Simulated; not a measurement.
# B2La, a composed functional: a self-consistent calculation at fixed positions

Program: an electronic-structure code (development build), plane waves with its own PAW datasets. The cell is a known structure type with other elements put in, then strained and with its atoms displaced. It was generated, and needn't be a real material.

## Input

Lengths are in Å, energies in eV and positions fractional. Keys for the starting density, mixing and convergence are left out.

```yaml
crystal:
  lattice:
    - [1.727282, 3.081813, 0.005708]
    - [-1.761863, 3.101779, 0.034955]
    - [-0.035959, 0.028865, 4.413788]
  atoms:
    - { symbol: B, position: [0.318668, 0.26453, 0.487061] }
    - { symbol: B, position: [0.673925, 0.667385, 0.445852] }
    - { symbol: La, position: [0.013964, 0.039599, 0.992726] }
kpoints:
  mp_grid: { grid: [4, 4, 3], shift: [0, 0, 0] }
magnetization:
  spin_polarized: false
scf:
  occupations: { method: fermi_dirac, width: 0.0241 }
hamiltonian:
  pseudopotentials: { kind: paw }
  xc: { preset: r2scan0, exx: 0.181 }
basis:
  ecutwfc: 500
```

## Result

The hybrid ran on the mesh above. Its free energy and density were then corrected to a 6×6×4 mesh, by adding the change that an r2SCAN run showed between the two meshes.

- Free energy: -6577.7091 eV per cell, -2192.5697 eV per atom (its zero depends on the PAW datasets)
- Valence electrons: 17
- k-points at the start of the run: 26
- Spin: not polarised

Electrons near each atom are the smooth valence density's integral over a sphere (radii in Å: B 1.15, La 1.40). The spheres may overlap, only waves up to 11 Å⁻¹ are summed, and the values aren't ionic charges.

| Atom | Electrons |
|---|---|
| B 1 | 2.68 |
| B 2 | 2.68 |
| La 3 | 8.29 |

Long-wave Fourier components of the smooth valence density, as its integral over the cell times exp(-iG·r), in electrons:

| h k l | d, Å | Re | Im |
|---|---|---|---|
| 0 0 1 | 4.413 | 2.44 | -0.61 |
| 1 1 0 | 3.091 | 1.87 | -1.88 |
| 0 1 0 | 3.053 | 3.14 | -1.21 |
| 1 0 0 | 3.024 | 2.76 | -0.40 |
| 1 1 1 | 2.548 | 3.85 | -0.25 |
| 0 1 1 | 2.535 | 3.54 | -0.20 |
| 1 1 -1 | 2.517 | 4.20 | -0.99 |
| 1 0 -1 | 2.504 | 3.28 | -0.49 |
| 0 1 -1 | 2.487 | 2.87 | -0.80 |
| 1 0 1 | 2.485 | 3.72 | 0.16 |
| 0 0 2 | 2.207 | 2.88 | 0.62 |
| 1 1 2 | 1.807 | 0.70 | -0.39 |
| 0 1 2 | 1.806 | 0.75 | -0.29 |
| 1 0 -2 | 1.789 | 0.79 | -0.13 |

This state isn't known to be the ground state.
